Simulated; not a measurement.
# Co4P4, a composed functional: a self-consistent calculation at fixed positions

Program: an electronic-structure code (development build), plane waves with its own PAW datasets. The cell is a known structure type with other elements put in, then strained and with its atoms displaced. It was generated, and needn't be a real material.

## Input

Lengths are in Å, energies in eV and positions fractional. Keys for the starting density, mixing and convergence are left out.

```yaml
crystal:
  lattice:
    - [5.661457, 0.005319, -0.012103]
    - [0.004796, 5.108403, -0.033202]
    - [-0.007131, -0.021695, 3.35311]
  atoms:
    - { symbol: Co, position: [0.206168, 0.988248, 0.309743] }
    - { symbol: Co, position: [0.769502, 0.987407, 0.730741] }
    - { symbol: Co, position: [0.764115, 0.519968, 0.770272] }
    - { symbol: Co, position: [0.231778, 0.493677, 0.256612] }
    - { symbol: P, position: [0.606781, 0.235395, 0.263366] }
    - { symbol: P, position: [0.399509, 0.770014, 0.771017] }
    - { symbol: P, position: [0.105375, 0.270348, 0.778373] }
    - { symbol: P, position: [0.902887, 0.777402, 0.285486] }
kpoints:
  mp_grid: { grid: [2, 2, 3], shift: [0, 0, 0] }
magnetization:
  spin_polarized: false
scf:
  occupations: { method: fermi_dirac, width: 0.0191 }
hamiltonian:
  pseudopotentials: { kind: paw }
  xc: { exchange: pbe, correlation: pbe, exx: { coeff: 0.264 } }
basis:
  ecutwfc: 420
```

## Result

The hybrid ran on the mesh above. Its free energy and density were then corrected to a 3×4×5 mesh, by adding the change that a PBE run showed between the two meshes.

- Free energy: -23522.7345 eV per cell, -2940.3418 eV per atom (its zero depends on the PAW datasets)
- Valence electrons: 88
- k-points at the start of the run: 8
- Spin: not polarised

Electrons near each atom are the smooth valence density's integral over a sphere (radii in Å: Co 1.39, P 1.39). The spheres may overlap, only waves up to 11 Å⁻¹ are summed, and the values aren't ionic charges.

| Atom | Electrons |
|---|---|
| Co 1 | 17.66 |
| Co 2 | 17.73 |
| Co 3 | 17.29 |
| Co 4 | 17.45 |
| P 5 | 4.68 |
| P 6 | 4.75 |
| P 7 | 5.17 |
| P 8 | 5.64 |

Long-wave Fourier components of the smooth valence density, as its integral over the cell times exp(-iG·r), in electrons:

| h k l | d, Å | Re | Im |
|---|---|---|---|
| 1 0 0 | 5.661 | 9.35 | 0.48 |
| 0 1 0 | 5.108 | 0.92 | 3.61 |
| 1 1 0 | 3.796 | -0.02 | 1.44 |
| 1 -1 0 | 3.789 | 4.67 | 0.38 |
| 0 0 1 | 3.353 | -5.42 | 0.74 |
| 1 0 -1 | 2.890 | 42.7 | 6.41 |
| 1 0 1 | 2.880 | -45.6 | 2.31 |
| 2 0 0 | 2.831 | -44.7 | -4.18 |
| 0 1 -1 | 2.820 | -5.00 | -1.06 |
| 0 1 1 | 2.787 | -9.27 | 0.02 |
| 0 2 0 | 2.554 | 41.2 | 2.48 |
| 1 1 -1 | 2.529 | -6.28 | 4.38 |
| 1 -1 1 | 2.519 | -3.13 | 2.56 |
| 1 -1 -1 | 2.503 | 0.75 | 0.13 |

This state isn't known to be the ground state.
